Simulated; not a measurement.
# AgCd2P2O8, r2SCAN: a self-consistent calculation at fixed positions

Program: an electronic-structure code (development build), plane waves with its own PAW datasets. The cell is a known structure type with other elements put in, then strained and with its atoms displaced. It was generated, and needn't be a real material.

## Input

Lengths are in Å, energies in eV and positions fractional. Keys for the starting density, mixing and convergence are left out.

```yaml
crystal:
  lattice:
    - [5.021139, 0.108191, -0.099624]
    - [2.122635, 5.240473, -0.037791]
    - [0.356191, 1.780664, 6.310151]
  atoms:
    - { symbol: Ag, position: [0.052138, 0.004038, 0.975724] }
    - { symbol: Cd, position: [0.292015, 0.307995, 0.311358] }
    - { symbol: Cd, position: [0.734717, 0.717464, 0.689357] }
    - { symbol: P, position: [0.362686, 0.318996, 0.79446] }
    - { symbol: P, position: [0.672868, 0.67861, 0.224182] }
    - { symbol: O, position: [0.813842, 0.352499, 0.336068] }
    - { symbol: O, position: [0.190294, 0.576441, 0.678622] }
    - { symbol: O, position: [0.296532, 0.676249, 0.136129] }
    - { symbol: O, position: [0.710432, 0.325016, 0.826364] }
    - { symbol: O, position: [0.248913, 0.253978, 0.978426] }
    - { symbol: O, position: [0.788932, 0.77675, 0.008522] }
    - { symbol: O, position: [0.368432, 0.157594, 0.658054] }
    - { symbol: O, position: [0.597722, 0.878956, 0.363512] }
kpoints:
  mp_grid: { grid: [4, 4, 3], shift: [0.0, 0.0, 0.0] }
magnetization:
  spin_polarized: false
scf:
  occupations: { method: tetrahedron }
  lower_state_search: "off"
hamiltonian:
  pseudopotentials: { kind: paw }
  xc: r2scan
basis:
  ecutwfc: 500
```

## Result

- Free energy: -30203.4637 eV per cell, -2323.3434 eV per atom (its zero depends on the PAW datasets)
- Valence electrons: 117
- k-points at the start of the run: 26
- Spin: not polarised

Electrons near each atom are the smooth valence density's integral over a sphere (radii in Å: Ag 1.40, Cd 1.40, P 1.39, O 0.95). The spheres may overlap, only waves up to 11 Å⁻¹ are summed, and the values aren't ionic charges.

| Atom | Electrons |
|---|---|
| Ag 1 | 18.71 |
| Cd 2 | 18.72 |
| Cd 3 | 18.77 |
| P 4 | 11.63 |
| P 5 | 7.66 |
| O 6 | 5.71 |
| O 7 | 6.13 |
| O 8 | 5.75 |
| O 9 | 5.77 |
| O 10 | 6.22 |
| O 11 | 5.89 |
| O 12 | 6.07 |
| O 13 | 5.89 |

Long-wave Fourier components of the smooth valence density, as its integral over the cell times exp(-iG·r), in electrons:

| h k l | d, Å | Re | Im |
|---|---|---|---|
| 0 0 1 | 6.314 | 10.5 | 4.58 |
| 0 1 0 | 4.999 | -1.54 | -2.50 |
| 1 0 0 | 4.602 | 0.20 | -5.32 |
| 0 1 1 | 4.569 | 1.39 | 3.43 |
| 1 1 0 | 4.363 | -23.7 | 2.48 |
| 1 1 1 | 3.911 | 25.1 | -5.77 |
| 1 0 -1 | 3.854 | 34.3 | -10.3 |
| 1 0 1 | 3.598 | 0.46 | -1.84 |
| 0 1 -1 | 3.486 | 27.9 | -0.87 |
| 1 1 -1 | 3.336 | 19.9 | -2.25 |
| 0 0 2 | 3.157 | -12.5 | 4.94 |
| 0 1 2 | 3.072 | 49.9 | 6.50 |
| 1 -1 0 | 2.864 | 35.1 | -2.24 |
| 1 -1 -1 | 2.830 | -0.51 | -8.04 |

This state isn't known to be the ground state.
